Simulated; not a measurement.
# Sb2Ag2Mg2, HSE06: a self-consistent calculation at fixed positions

Program: an electronic-structure code (development build), plane waves with its own PAW datasets. The cell is strained, with displaced atoms. It was generated, and needn't be a real material.

## Input

Lengths are in Å, energies in eV and positions fractional. Keys for the starting density, mixing and convergence are left out.

```yaml
crystal:
  lattice:
    - [4.463578, -0.055905, -0.051526]
    - [-0.055905, 4.480256, -0.036374]
    - [-0.080317, -0.056698, 6.809934]
  atoms:
    - { symbol: Sb, position: [0.249278, 0.253931, 0.748912] }
    - { symbol: Sb, position: [0.769405, 0.754221, 0.268094] }
    - { symbol: Ag, position: [0.755984, 0.2525, 0.008071] }
    - { symbol: Ag, position: [0.251748, 0.761418, 0.984745] }
    - { symbol: Mg, position: [0.243162, 0.212408, 0.346316] }
    - { symbol: Mg, position: [0.744243, 0.757174, 0.659589] }
kpoints:
  mp_grid: { grid: [2, 2, 2], shift: [0, 0, 0] }
magnetization:
  spin_polarized: false
scf:
  occupations: { method: fermi_dirac }
hamiltonian:
  pseudopotentials: { kind: paw }
  xc: hse06
basis:
  ecutwfc: 420
```

## Result

The hybrid ran on the mesh above. Its free energy and density were then corrected to a 4×4×3 mesh, by adding the change that a PBE run showed between the two meshes.

- Free energy: -32014.5609 eV per cell, -5335.7601 eV per atom (its zero depends on the PAW datasets)
- Valence electrons: 88
- k-points at the start of the run: 8
- Spin: not polarised

Electrons near each atom are the smooth valence density's integral over a sphere (radii in Å: Sb 1.40, Ag 1.40, Mg 1.40). The spheres may overlap, only waves up to 11 Å⁻¹ are summed, and the values aren't ionic charges.

| Atom | Electrons |
|---|---|
| Sb 1 | 13.24 |
| Sb 2 | 13.22 |
| Ag 3 | 18.12 |
| Ag 4 | 18.13 |
| Mg 5 | 8.77 |
| Mg 6 | 8.79 |

Long-wave Fourier components of the smooth valence density, as the integral over the cell of the density times exp(-iG·r), in electrons:

| h k l | d, Å | Re | Im |
|---|---|---|---|
| 0 0 1 | 6.808 | 23.0 | 1.06 |
| 0 1 0 | 4.479 | 3.21 | 0.19 |
| 1 0 0 | 4.462 | 1.94 | -0.08 |
| 1 0 -1 | 3.773 | -10.1 | 0.95 |
| 0 1 -1 | 3.771 | -6.67 | 0.55 |
| 0 1 1 | 3.713 | 5.66 | -2.70 |
| 1 0 1 | 3.692 | 10.2 | -2.59 |
| 0 0 2 | 3.404 | 2.11 | 3.54 |
| 1 -1 0 | 3.202 | 6.54 | -1.94 |
| 1 1 0 | 3.122 | -6.27 | -2.16 |
| 1 -1 -1 | 2.903 | -30.7 | 0.30 |
| 1 -1 1 | 2.892 | -35.8 | -0.16 |
| 1 1 -1 | 2.869 | 33.4 | -0.79 |
| 1 1 1 | 2.808 | 31.9 | -0.71 |

This state isn't known to be the ground state.
